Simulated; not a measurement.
# Bi2Ru2, PBE with spin-orbit coupling: a self-consistent calculation at fixed positions

Program: an electronic-structure code (development build), plane waves with its own PAW datasets. The cell is a known structure type with other elements put in, then strained and with its atoms displaced. It was generated, and needn't be a real material.

## Input

Lengths are in Å, energies in eV and positions fractional. Keys for the starting density, mixing and convergence are left out.

```yaml
crystal:
  lattice:
    - [3.934822, 0.010146, -0.016868]
    - [-1.958624, 3.373837, 0.099608]
    - [-0.023513, 0.146751, 5.582251]
  atoms:
    - { symbol: Bi, position: [0.37077, 0.705906, 0.268915] }
    - { symbol: Bi, position: [0.645288, 0.308389, 0.757023] }
    - { symbol: Ru, position: [0.973829, 0.015507, 0.968031], spin: 2, spin_axis: [-0.00421, 0.02628, 0.99965] }
    - { symbol: Ru, position: [0.993868, 0.956369, 0.47818], spin: 2, spin_axis: [-0.00421, 0.02628, 0.99965] }
kpoints:
  mp_grid: { grid: [5, 5, 3], shift: [0.0, 0.5, 0.5] }
magnetization:
  noncollinear: true
  spin_orbit: true
scf:
  occupations: { method: gaussian, width: 0.2018 }
hamiltonian:
  pseudopotentials: { kind: paw_fr }
  xc: pbe
basis:
  ecutwfc: 420
```

## Result

- Free energy: -36633.8939 eV per cell, -9158.4735 eV per atom (its zero depends on the PAW datasets)
- Energy extrapolated to zero smearing: -36633.8651 eV per cell
- Valence electrons: 62
- k-points at the start of the run: 75
- Spin: spinor wavefunctions, with every site's spin moment under 0.01 μB

Electrons near each atom are the smooth valence density's integral over a sphere (radii in Å: Bi 1.40, Ru 1.40). The spheres may overlap, only waves up to 11 Å⁻¹ are summed, and the values aren't ionic charges.

| Atom | Electrons |
|---|---|
| Bi 1 | 13.29 |
| Bi 2 | 13.33 |
| Ru 3 | 15.57 |
| Ru 4 | 15.63 |

Long-wave Fourier components of the smooth valence density, as its integral over the cell times exp(-iG·r), in electrons:

| h k l | d, Å | Re | Im |
|---|---|---|---|
| 0 0 1 | 5.576 | -1.05 | 0.94 |
| 1 0 0 | 3.408 | 9.83 | 2.80 |
| 1 -1 0 | 3.391 | 11.7 | 0.34 |
| 0 1 0 | 3.375 | 15.4 | 2.13 |
| 0 1 1 | 2.958 | 15.6 | -4.79 |
| 1 -1 -1 | 2.943 | -12.2 | 3.14 |
| 1 0 1 | 2.933 | -11.7 | 3.25 |
| 1 0 -1 | 2.883 | 11.8 | 0.97 |
| 1 -1 1 | 2.854 | 12.1 | 3.99 |
| 0 1 -1 | 2.822 | -14.1 | -4.52 |
| 0 0 2 | 2.788 | 2.74 | 8.45 |
| 0 1 2 | 2.208 | 14.8 | 5.13 |
| 1 -1 -2 | 2.191 | 18.4 | -3.26 |
| 1 0 2 | 2.179 | 18.9 | 4.15 |

This state isn't known to be the ground state.
